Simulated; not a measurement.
# KI, a composed functional: a self-consistent calculation at fixed positions

Program: an electronic-structure code (development build), plane waves with its own PAW datasets. The cell is a known structure type with other elements put in, then strained and with its atoms displaced. It was generated, and needn't be a real material.

## Input

Lengths are in Å, energies in eV and positions fractional. Keys for the starting density, mixing and convergence are left out.

```yaml
crystal:
  lattice:
    - [0.004703, 3.633845, 3.657268]
    - [3.62009, 0.014724, 3.647247]
    - [3.63372, 3.637454, 0.001094]
  atoms:
    - { symbol: K, position: [0.992377, 0.007539, 0.998405] }
    - { symbol: I, position: [0.51216, 0.492168, 0.513355] }
kpoints:
  mp_grid: { grid: [4, 4, 4], shift: [0.5, 0.0, 0.0] }
magnetization:
  spin_polarized: false
scf:
  occupations: { method: fermi_dirac }
  lower_state_search: "off"
hamiltonian:
  pseudopotentials: { kind: paw }
  xc: { exchange: { slater: 0.85, b88: 0.15 }, correlation: pbesol }
basis:
  ecutwfc: 420
```

## Result

- Free energy: -8832.8070 eV per cell, -4416.4035 eV per atom (its zero depends on the PAW datasets)
- Energy extrapolated to zero smearing: -8832.8070 eV per cell
- Valence electrons: 26
- k-points at the start of the run: 32
- Spin: not polarised

Electrons near each atom are the smooth valence density's integral over a sphere (radii in Å: K 1.40, I 1.40). The spheres may overlap, only waves up to 11 Å⁻¹ are summed, and the values aren't ionic charges.

| Atom | Electrons |
|---|---|
| K 1 | 7.79 |
| I 2 | 15.10 |

Long-wave Fourier components of the smooth valence density, as its integral over the cell times exp(-iG·r), in electrons:

| h k l | d, Å | Re | Im |
|---|---|---|---|
| 1 1 1 | 4.205 | -6.39 | 1.50 |
| 0 0 1 | 4.203 | -6.43 | 1.14 |
| 1 0 0 | 4.198 | -6.43 | 1.29 |
| 0 1 0 | 4.182 | -6.44 | -0.93 |
| 1 1 0 | 3.652 | 17.6 | -0.32 |
| 1 0 1 | 3.628 | 17.4 | -1.54 |
| 0 1 1 | 3.624 | 17.5 | -0.62 |
| 2 1 1 | 2.578 | 12.9 | -1.37 |
| 1 0 -1 | 2.576 | 13.0 | 0.23 |
| 1 1 2 | 2.571 | 12.8 | -1.60 |
| 0 1 -1 | 2.570 | 12.9 | 0.91 |
| 1 2 1 | 2.569 | 13.0 | -0.69 |
| 1 -1 0 | 2.558 | 12.8 | -0.68 |
| 2 1 0 | 2.202 | -3.76 | 0.93 |

This state isn't known to be the ground state.
